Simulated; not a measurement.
# Ru2F6, r2SCAN +U with spin-orbit coupling: a self-consistent calculation at fixed positions

Program: an electronic-structure code (development build), plane waves with its own PAW datasets. The cell is strained, with displaced atoms. It was generated, and needn't be a real material.

## Input

Lengths are in Å, energies in eV and positions fractional. Keys for the starting density, mixing and convergence are left out.

```yaml
crystal:
  lattice:
    - [-0.102418, -2.873043, 4.144869]
    - [2.092532, -1.448314, -4.056645]
    - [2.869853, 1.574078, 4.007365]
  atoms:
    - { symbol: Ru, position: [0.997475, 0.015133, 0.002378], spin: 2, spin_axis: [0.55464, 0.30421, 0.77448] }
    - { symbol: Ru, position: [0.510131, 0.514324, 0.492985], spin: -2, spin_axis: [0.55464, 0.30421, 0.77448] }
    - { symbol: F, position: [0.40077, 0.914745, 0.751025] }
    - { symbol: F, position: [0.11174, 0.273617, 0.7531] }
    - { symbol: F, position: [0.750744, 0.600488, 0.758123] }
    - { symbol: F, position: [0.601114, 0.109107, 0.254828] }
    - { symbol: F, position: [0.892761, 0.731715, 0.24796] }
    - { symbol: F, position: [0.253861, 0.407335, 0.268026] }
kpoints:
  mp_grid: { grid: [4, 5, 4], shift: [0.0, 0.0, 0.5] }
magnetization:
  noncollinear: true
  spin_orbit: true
scf:
  occupations: { method: gaussian, width: 0.0231 }
hamiltonian:
  pseudopotentials: { kind: paw_fr }
  xc: r2scan
  hubbard:
    projectors: all-electron-ortho-atomic
    sites: [{ species: Ru, l: d, u_eff: 2.0 }]
basis:
  ecutwfc: 500
```

## Result

- Free energy: -16620.5919 eV per cell, -2077.5740 eV per atom (its zero depends on the PAW datasets)
- Energy extrapolated to zero smearing: -16620.5919 eV per cell
- Valence electrons: 74
- k-points at the start of the run: 80
- Spin: spinor wavefunctions
- Total spin moment of the cell: about (0.0, 0.0, 0.0) μB

Electrons near each atom are the smooth valence density's integral over a sphere (radii in Å: Ru 1.40, F 0.96). The spheres may overlap, only waves up to 11 Å⁻¹ are summed, and the values aren't ionic charges. The spin moments are the program's own, under a smooth weight round each atom that overlaps its neighbours', so an atom can show some of a neighbour's spin and they needn't add up to the total.

| Atom | Electrons | Spin moment (x, y, z), μB |
|---|---|---|
| Ru 1 | 15.87 | 0.40, 0.21, 0.56 |
| Ru 2 | 16.23 | -0.39, -0.22, -0.55 |
| F 3 | 6.81 | -0.03, -0.02, -0.05 |
| F 4 | 6.82 | 0.01, 0.01, 0.01 |
| F 5 | 6.86 | 0.05, 0.02, 0.07 |
| F 6 | 6.84 | -0.03, -0.02, -0.04 |
| F 7 | 6.84 | -0.03, -0.01, -0.04 |
| F 8 | 6.92 | 0.03, 0.01, 0.04 |

Eigenvalues of the Hubbard occupation matrices (spin and orbital together):

- Ru 1 4d: 0.18 0.25 0.28 0.29 0.30 0.98 0.98 0.98 0.99 0.99
- Ru 2 4d: 0.17 0.27 0.29 0.29 0.30 0.97 0.97 0.98 0.98 0.98

Long-wave Fourier components of the smooth valence density, as its integral over the cell times exp(-iG·r), in electrons:

| h k l | d, Å | Re | Im |
|---|---|---|---|
| 0 0 1 | 4.322 | -0.33 | -0.65 |
| 1 0 0 | 4.134 | -0.55 | 0.86 |
| 1 -1 1 | 4.072 | -0.23 | -0.38 |
| 0 1 0 | 3.795 | -1.58 | -0.53 |
| 1 -1 0 | 3.590 | 22.8 | 0.76 |
| 0 1 -1 | 3.532 | 23.2 | -2.12 |
| 1 0 1 | 3.449 | 24.0 | 0.62 |
| 1 0 -1 | 2.672 | 15.0 | 0.03 |
| 1 -1 2 | 2.581 | 14.7 | 2.91 |
| 2 -1 1 | 2.519 | 0.92 | 1.23 |
| 0 1 1 | 2.456 | 14.3 | -0.32 |
| 1 -2 1 | 2.387 | 2.69 | 2.05 |
| 1 1 0 | 2.368 | -0.37 | -1.06 |
| 0 1 -2 | 2.248 | 0.52 | 2.06 |

This state isn't known to be the ground state.
